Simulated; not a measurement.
# Al2W2O8, a composed functional: a self-consistent calculation at fixed positions

Program: an electronic-structure code (development build), plane waves with its own PAW datasets. The cell is disordered. It was generated, and needn't be a real material.

## Input

Lengths are in Å, energies in eV and positions fractional. Keys for the starting density, mixing and convergence are left out.

```yaml
crystal:
  lattice:
    - [5.565475, 0.521615, -0.190274]
    - [0.296465, 4.992762, 0.074854]
    - [0.303232, 0.30317, 4.710749]
  atoms:
    - { symbol: Al, position: [0.304735, 0.481802, 0.937421] }
    - { symbol: Al, position: [0.88144, 0.960123, 0.426209] }
    - { symbol: W, position: [0.665895, 0.781026, 0.927435] }
    - { symbol: W, position: [0.123222, 0.023254, 0.912602] }
    - { symbol: O, position: [0.441152, 0.126395, 0.199397] }
    - { symbol: O, position: [0.625596, 0.298917, 0.719716] }
    - { symbol: O, position: [0.918171, 0.373542, 0.506737] }
    - { symbol: O, position: [0.72239, 0.222633, 0.080961] }
    - { symbol: O, position: [0.347673, 0.72798, 0.279398] }
    - { symbol: O, position: [0.539107, 0.393931, 0.363319] }
    - { symbol: O, position: [0.410125, 0.95025, 0.529281] }
    - { symbol: O, position: [0.006159, 0.595571, 0.220925] }
kpoints:
  mp_grid: { grid: [3, 4, 4], shift: [0.0, 0.0, 0.0] }
magnetization:
  spin_polarized: false
scf:
  occupations: { method: fermi_dirac }
  lower_state_search: "off"
hamiltonian:
  pseudopotentials: { kind: paw }
  xc: { exchange: r2scan, correlation: pbe }
total_charge: 1
basis:
  ecutwfc: 500
```

## Result

- Free energy: -26397.2627 eV per cell, -2199.7719 eV per atom (its zero depends on the PAW datasets)
- Energy extrapolated to zero smearing: -26397.1336 eV per cell
- Valence electrons: 81
- k-points at the start of the run: 26
- Spin: not polarised

Electrons near each atom are the smooth valence density's integral over a sphere (radii in Å: Al 1.40, W 1.40, O 0.95). The spheres may overlap, only waves up to 11 Å⁻¹ are summed, and the values aren't ionic charges.

| Atom | Electrons |
|---|---|
| Al 1 | 2.20 |
| Al 2 | 2.04 |
| W 3 | 11.84 |
| W 4 | 12.02 |
| O 5 | 5.54 |
| O 6 | 5.45 |
| O 7 | 5.39 |
| O 8 | 5.55 |
| O 9 | 5.47 |
| O 10 | 5.39 |
| O 11 | 5.43 |
| O 12 | 5.51 |

Long-wave Fourier components of the smooth valence density, as its integral over the cell times exp(-iG·r), in electrons:

| h k l | d, Å | Re | Im |
|---|---|---|---|
| 1 0 0 | 5.527 | -9.41 | 4.95 |
| 0 1 0 | 4.929 | 7.55 | -2.13 |
| 0 0 1 | 4.713 | 9.51 | -5.47 |
| 1 1 0 | 3.986 | 2.70 | -8.48 |
| 1 0 1 | 3.629 | -1.72 | 6.45 |
| 0 1 1 | 3.548 | 11.1 | 13.2 |
| 1 0 -1 | 3.545 | 8.30 | 0.13 |
| 1 -1 0 | 3.433 | -8.46 | -9.64 |
| 0 1 -1 | 3.281 | 8.80 | -2.36 |
| 1 1 1 | 3.172 | 6.41 | 2.44 |
| 1 1 -1 | 2.930 | -7.76 | 0.91 |
| 1 -1 -1 | 2.829 | 13.1 | -9.08 |
| 2 0 0 | 2.764 | 6.06 | -5.48 |
| 1 -1 1 | 2.724 | 9.38 | 11.4 |

This state isn't known to be the ground state.
